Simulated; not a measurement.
# Si4N3FO2, PBE: a self-consistent calculation at fixed positions

Program: an electronic-structure code (development build), plane waves with its own PAW datasets. The cell is a crystal's, with a point defect. It was generated, and needn't be a real material.

## Input

Lengths are in Å, energies in eV and positions fractional. Keys for the starting density, mixing and convergence are left out.

```yaml
crystal:
  lattice:
    - [4.403638, 2.72258, -0.008619]
    - [4.4043, -2.723649, 0.010561]
    - [-0.001062, 0.016944, -4.804331]
  atoms:
    - { symbol: Si, position: [0.341777, 0.031863, 0.735663] }
    - { symbol: Si, position: [0.696069, 0.987344, 0.195267] }
    - { symbol: Si, position: [0.958426, 0.6696, 0.67759] }
    - { symbol: Si, position: [0.002445, 0.324379, 0.206993] }
    - { symbol: "N", position: [0.326738, 0.08474, 0.359643] }
    - { symbol: "N", position: [0.650682, 0.884141, 0.851427] }
    - { symbol: "N", position: [0.864568, 0.672515, 0.35294] }
    - { symbol: F, position: [0.132217, 0.333501, 0.886014] }
    - { symbol: O, position: [0.221894, 0.792248, 0.809211] }
    - { symbol: O, position: [0.782495, 0.191127, 0.275505] }
kpoints:
  mp_grid: { grid: [4, 4, 4], shift: [0.0, 0.0, 0.5] }
magnetization:
  spin_polarized: false
scf:
  occupations: { method: fermi_dirac }
  lower_state_search: "off"
hamiltonian:
  pseudopotentials: { kind: paw }
  xc: pbe
basis:
  ecutwfc: 420
```

## Result

- Free energy: -5636.3848 eV per cell, -563.6385 eV per atom (its zero depends on the PAW datasets)
- Energy extrapolated to zero smearing: -5636.3801 eV per cell
- Valence electrons: 50
- k-points at the start of the run: 32
- Spin: not polarised

Electrons near each atom are the smooth valence density's integral over a sphere (radii in Å: Si 1.40, N 1.02, F 0.96, O 0.95). The spheres may overlap, only waves up to 11 Å⁻¹ are summed, and the values aren't ionic charges.

| Atom | Electrons |
|---|---|
| Si 1 | 6.92 |
| Si 2 | 7.26 |
| Si 3 | 5.48 |
| Si 4 | 6.25 |
| N 5 | 5.17 |
| N 6 | 5.51 |
| N 7 | 5.47 |
| F 8 | 6.99 |
| O 9 | 5.82 |
| O 10 | 6.20 |

Long-wave Fourier components of the smooth valence density, as its integral over the cell times exp(-iG·r), in electrons:

| h k l | d, Å | Re | Im |
|---|---|---|---|
| 0 0 1 | 4.804 | 3.01 | 0.39 |
| 0 1 0 | 4.633 | 7.41 | -0.77 |
| 1 0 0 | 4.632 | 6.73 | -0.92 |
| 1 1 0 | 4.404 | -12.1 | -1.24 |
| 0 1 -1 | 3.345 | 7.34 | 0.01 |
| 1 0 1 | 3.344 | 11.6 | -3.44 |
| 1 0 -1 | 3.325 | -9.67 | -2.31 |
| 0 1 1 | 3.325 | -8.75 | -2.43 |
| 1 1 -1 | 3.247 | -1.35 | 1.66 |
| 1 1 1 | 3.246 | -0.27 | -2.19 |
| 1 -1 0 | 2.723 | -5.16 | 2.31 |
| 1 2 0 | 2.585 | -1.17 | 0.43 |
| 2 1 0 | 2.584 | -6.42 | 1.14 |
| 0 0 2 | 2.402 | -9.47 | 15.8 |

This state isn't known to be the ground state.
